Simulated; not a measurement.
# Tb4Rh4Ga4, PBE: a self-consistent calculation at fixed positions

Program: an electronic-structure code (development build), plane waves with its own PAW datasets. The cell is a known structure type with other elements put in, then strained and with its atoms displaced. It was generated, and needn't be a real material.

## Input

Lengths are in Å, energies in eV and positions fractional. Keys for the starting density, mixing and convergence are left out.

```yaml
crystal:
  lattice:
    - [6.807589, 0.005688, 0.016911]
    - [0.003633, 4.376044, 0.000266]
    - [0.018714, 0.000461, 7.482484]
  atoms:
    - { symbol: Tb, position: [0.983741, 0.241085, 0.706636] }
    - { symbol: Tb, position: [0.533046, 0.728954, 0.174346] }
    - { symbol: Tb, position: [0.505209, 0.225088, 0.814104] }
    - { symbol: Tb, position: [0.020751, 0.798406, 0.349764] }
    - { symbol: Rh, position: [0.19415, 0.259249, 0.086729] }
    - { symbol: Rh, position: [0.270885, 0.713531, 0.632818] }
    - { symbol: Rh, position: [0.717478, 0.293606, 0.392278] }
    - { symbol: Rh, position: [0.754641, 0.748315, 0.882549] }
    - { symbol: Ga, position: [0.306824, 0.235158, 0.435536] }
    - { symbol: Ga, position: [0.207188, 0.701741, 0.933964] }
    - { symbol: Ga, position: [0.801512, 0.297834, 0.101934] }
    - { symbol: Ga, position: [0.687174, 0.764306, 0.562434] }
kpoints:
  mp_grid: { grid: [3, 4, 3], shift: [0.5, 0.0, 0.0] }
magnetization:
  spin_polarized: false
scf:
  occupations: { method: fermi_dirac }
  lower_state_search: "off"
hamiltonian:
  pseudopotentials: { kind: paw }
  xc: pbe
basis:
  ecutwfc: 420
```

## Result

- Free energy: -80505.6695 eV per cell, -6708.8058 eV per atom (its zero depends on the PAW datasets)
- Energy extrapolated to zero smearing: -80504.0949 eV per cell
- Valence electrons: 196
- k-points at the start of the run: 19
- Spin: not polarised

Electrons near each atom are the smooth valence density's integral over a sphere (radii in Å: Tb 1.40, Rh 1.40, Ga 1.40). The spheres may overlap, only waves up to 11 Å⁻¹ are summed, and the values aren't ionic charges.

| Atom | Electrons |
|---|---|
| Tb 1 | 17.00 |
| Tb 2 | 17.08 |
| Tb 3 | 17.06 |
| Tb 4 | 17.01 |
| Rh 5 | 16.40 |
| Rh 6 | 16.43 |
| Rh 7 | 16.51 |
| Rh 8 | 16.44 |
| Ga 9 | 12.12 |
| Ga 10 | 12.54 |
| Ga 11 | 12.46 |
| Ga 12 | 12.36 |

Long-wave Fourier components of the smooth valence density, as its integral over the cell times exp(-iG·r), in electrons:

| h k l | d, Å | Re | Im |
|---|---|---|---|
| 0 0 1 | 7.482 | 0.64 | 4.91 |
| 1 0 0 | 6.808 | -1.05 | 3.97 |
| 1 0 1 | 5.048 | -0.47 | -2.42 |
| 1 0 -1 | 5.023 | -9.59 | 0.07 |
| 0 1 0 | 4.376 | -6.62 | -0.45 |
| 0 1 1 | 3.778 | -7.17 | -0.40 |
| 0 1 -1 | 3.777 | -4.13 | -4.13 |
| 0 0 2 | 3.741 | -0.65 | 3.69 |
| 1 1 0 | 3.684 | 2.80 | -5.01 |
| 1 -1 0 | 3.678 | 2.69 | 3.67 |
| 2 0 0 | 3.404 | -24.4 | -15.0 |
| 1 1 1 | 3.309 | -17.0 | -11.3 |
| 1 -1 1 | 3.304 | -6.57 | 3.90 |
| 1 1 -1 | 3.301 | -0.94 | -1.45 |

This state isn't known to be the ground state.
